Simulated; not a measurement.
# PB, r2SCAN: a self-consistent calculation at fixed positions

Program: an electronic-structure code (development build), plane waves with its own PAW datasets. The system is an isolated atom, molecule or cluster in a periodic box.

## Input

Lengths are in Å, energies in eV and positions fractional. Keys for the starting density, mixing and convergence are left out.

```yaml
crystal:
  lattice:
    - [11.223047, 0.0, 0.0]
    - [0.0, 11.223047, 0.0]
    - [0.0, 0.0, 11.223047]
  atoms:
    - { symbol: P, position: [0.5, 0.5, 0.409681282], spin: 1.0 }
    - { symbol: B, position: [0.5, 0.5, 0.590318718], spin: 1.0 }
kpoints:
  mp_grid: { grid: [1, 1, 1], shift: [0.0, 0.0, 0.0] }
magnetization:
  spin_polarized: true
scf:
  occupations: { method: fermi_dirac, width: 0.0383 }
hamiltonian:
  pseudopotentials: { kind: paw }
  xc: r2scan
basis:
  ecutwfc: 500
```

## Result

- Free energy: -909.1679 eV per cell, -454.5839 eV per atom (its zero depends on the PAW datasets)
- Energy extrapolated to zero smearing: -909.1679 eV per cell
- Valence electrons: 8
- k-points at the start of the run: 1 (the crystal's symmetry wasn't imposed)
- Spin: collinear
- Total spin moment of the cell: about 2.0 μB

Electrons near each atom are the smooth valence density's integral over a sphere (radii in Å: P 1.39, B 1.15). The spheres may overlap, only waves up to 11 Å⁻¹ are summed, and the values aren't ionic charges. The spin moments are the program's own, from other spheres that don't overlap.

| Atom | Electrons | Spin moment, μB |
|---|---|---|
| P 1 | 4.04 | 0.31 |
| B 2 | 2.11 | 0.47 |

Long-wave Fourier components of the smooth valence density, as its integral over the cell times exp(-iG·r), in electrons:

| h k l | d, Å | Re | Im |
|---|---|---|---|
| 0 0 1 | 11.223 | -6.30 | -1.05 |
| 0 1 0 | 11.223 | -7.40 | 0.00 |
| 1 0 0 | 11.223 | -7.40 | 0.00 |
| 0 1 1 | 7.936 | 5.83 | 0.95 |
| 0 1 -1 | 7.936 | 5.83 | -0.95 |
| 1 0 1 | 7.936 | 5.83 | 0.95 |
| 1 0 -1 | 7.936 | 5.83 | -0.95 |
| 1 1 0 | 7.936 | 6.95 | 0.00 |
| 1 -1 0 | 7.936 | 6.75 | 0.00 |
| 1 1 1 | 6.480 | -5.48 | -0.87 |
| 1 1 -1 | 6.480 | -5.48 | 0.87 |
| 1 -1 1 | 6.480 | -5.32 | -0.84 |
| 1 -1 -1 | 6.480 | -5.32 | 0.84 |
| 0 0 2 | 5.612 | 2.65 | 1.37 |

This state isn't known to be the ground state.
